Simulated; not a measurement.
# Pd2LaV3, PBE: a self-consistent calculation at fixed positions

Program: an electronic-structure code (development build), plane waves with its own PAW datasets. The cell is a known structure type with other elements put in, then strained and with its atoms displaced. It was generated, and needn't be a real material.

## Input

Lengths are in Å, energies in eV and positions fractional. Keys for the starting density, mixing and convergence are left out.

```yaml
crystal:
  lattice:
    - [2.696268, 4.754957, 0.007448]
    - [-2.772651, 4.799057, -0.018366]
    - [0.020027, -0.004891, 4.265015]
  atoms:
    - { symbol: Pd, position: [0.309418, 0.385912, 0.014785] }
    - { symbol: Pd, position: [0.615496, 0.688192, 0.016147] }
    - { symbol: La, position: [0.031684, 0.019406, 0.034237] }
    - { symbol: V, position: [0.485236, 0.494044, 0.492065] }
    - { symbol: V, position: [0.506484, 0.03065, 0.562126] }
    - { symbol: V, position: [0.971391, 0.492237, 0.477186] }
kpoints:
  mp_grid: { grid: [4, 4, 4], shift: [0.5, 0.0, 0.5] }
magnetization:
  spin_polarized: false
scf:
  occupations: { method: fermi_dirac }
  lower_state_search: "off"
hamiltonian:
  pseudopotentials: { kind: paw }
  xc: pbe
basis:
  ecutwfc: 420
```

## Result

- Free energy: -28932.2856 eV per cell, -4822.0476 eV per atom (its zero depends on the PAW datasets)
- Energy extrapolated to zero smearing: -28932.1121 eV per cell
- Valence electrons: 86
- k-points at the start of the run: 32
- Spin: not polarised

Electrons near each atom are the smooth valence density's integral over a sphere (radii in Å: Pd 1.40, La 1.40, V 1.40). The spheres may overlap, only waves up to 11 Å⁻¹ are summed, and the values aren't ionic charges.

| Atom | Electrons |
|---|---|
| Pd 1 | 17.53 |
| Pd 2 | 17.50 |
| La 3 | 8.29 |
| V 4 | 12.30 |
| V 5 | 12.14 |
| V 6 | 12.15 |

Long-wave Fourier components of the smooth valence density, as its integral over the cell times exp(-iG·r), in electrons:

| h k l | d, Å | Re | Im |
|---|---|---|---|
| 0 1 0 | 4.779 | -20.8 | 0.15 |
| 1 1 0 | 4.777 | -13.5 | -0.84 |
| 1 0 0 | 4.713 | -20.5 | -4.03 |
| 0 0 1 | 4.265 | 5.07 | -2.25 |
| 0 1 -1 | 3.197 | -0.88 | -0.19 |
| 1 1 -1 | 3.185 | 4.98 | 0.11 |
| 1 1 1 | 3.178 | 2.18 | -4.94 |
| 1 0 1 | 3.174 | -1.42 | -8.82 |
| 0 1 1 | 3.167 | 0.76 | 10.3 |
| 1 0 -1 | 3.151 | -0.70 | -1.52 |
| 1 2 0 | 2.771 | 16.2 | -2.20 |
| 1 -1 0 | 2.734 | 15.0 | 7.64 |
| 2 1 0 | 2.733 | 15.8 | -3.54 |
| 0 2 0 | 2.389 | 16.9 | 0.70 |

This state isn't known to be the ground state.
